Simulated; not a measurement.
# Si5Rb3Ca2, r2SCAN: a self-consistent calculation at fixed positions

Program: an electronic-structure code (development build), plane waves with its own PAW datasets. The cell is a known structure type with other elements put in, at an estimated volume. It was generated, and needn't be a real material.

## Input

Lengths are in Å, energies in eV and positions fractional. Keys for the starting density, mixing and convergence are left out.

```yaml
crystal:
  lattice:
    - [0.0, 5.166117, 0.0]
    - [0.724209, -2.583058, 6.596438]
    - [8.447643, -2.583058, 0.0]
  atoms:
    - { symbol: Si, position: [0.39, 0.99, 0.29] }
    - { symbol: Si, position: [0.11, 0.01, 0.71] }
    - { symbol: Si, position: [0.487, 0.0, 0.894] }
    - { symbol: Si, position: [0.593, 0.0, 0.106] }
    - { symbol: Si, position: [0.69, 0.5, 0.5] }
    - { symbol: Rb, position: [0.8694, 0.8659, 0.4025] }
    - { symbol: Rb, position: [0.601, 0.1341, 0.5975] }
    - { symbol: Rb, position: [0.0, 0.0, 0.0] }
    - { symbol: Ca, position: [0.0541, 0.4424, 0.2398] }
    - { symbol: Ca, position: [0.3719, 0.5576, 0.7602] }
kpoints:
  mp_grid: { grid: [4, 3, 2], shift: [0.5, 0.5, 0.5] }
magnetization:
  spin_polarized: false
scf:
  occupations: { method: fermi_dirac }
  lower_state_search: "off"
hamiltonian:
  pseudopotentials: { kind: paw }
  xc: r2scan
basis:
  ecutwfc: 500
```

## Result

- Free energy: -16656.3595 eV per cell, -1665.6359 eV per atom (its zero depends on the PAW datasets)
- Energy extrapolated to zero smearing: -16656.2442 eV per cell
- Valence electrons: 67
- k-points at the start of the run: 12
- Spin: not polarised

Electrons near each atom are the smooth valence density's integral over a sphere (radii in Å: Si 1.40, Rb 1.40, Ca 1.40). The spheres may overlap, only waves up to 11 Å⁻¹ are summed, and the values aren't ionic charges.

| Atom | Electrons |
|---|---|
| Si 1 | 3.43 |
| Si 2 | 3.43 |
| Si 3 | 4.22 |
| Si 4 | 4.22 |
| Si 5 | 3.11 |
| Rb 6 | 7.75 |
| Rb 7 | 7.75 |
| Rb 8 | 7.85 |
| Ca 9 | 8.23 |
| Ca 10 | 8.23 |

Long-wave Fourier components of the smooth valence density, as its integral over the cell times exp(-iG·r), in electrons:

| h k l | d, Å | Re | Im |
|---|---|---|---|
| 0 0 1 | 8.397 | -3.76 | 0.00 |
| 0 1 0 | 6.596 | 11.1 | 0.00 |
| 0 1 1 | 5.486 | 5.18 | 0.00 |
| 0 1 -1 | 4.932 | 3.75 | 0.00 |
| 1 0 0 | 4.674 | 1.81 | 0.79 |
| 1 -1 -1 | 4.674 | 1.82 | 0.78 |
| 1 0 -1 | 4.577 | 0.00 | 5.97 |
| 1 -1 0 | 4.577 | 0.00 | 5.98 |
| 0 0 2 | 4.199 | -4.77 | 0.01 |
| 0 1 2 | 3.731 | 7.50 | 0.00 |
| 1 -1 -2 | 3.722 | 7.33 | -18.7 |
| 1 0 1 | 3.722 | 7.32 | -18.7 |
| 1 0 -2 | 3.579 | 1.25 | 8.21 |
| 1 -1 1 | 3.579 | 1.25 | 8.21 |

This state isn't known to be the ground state.
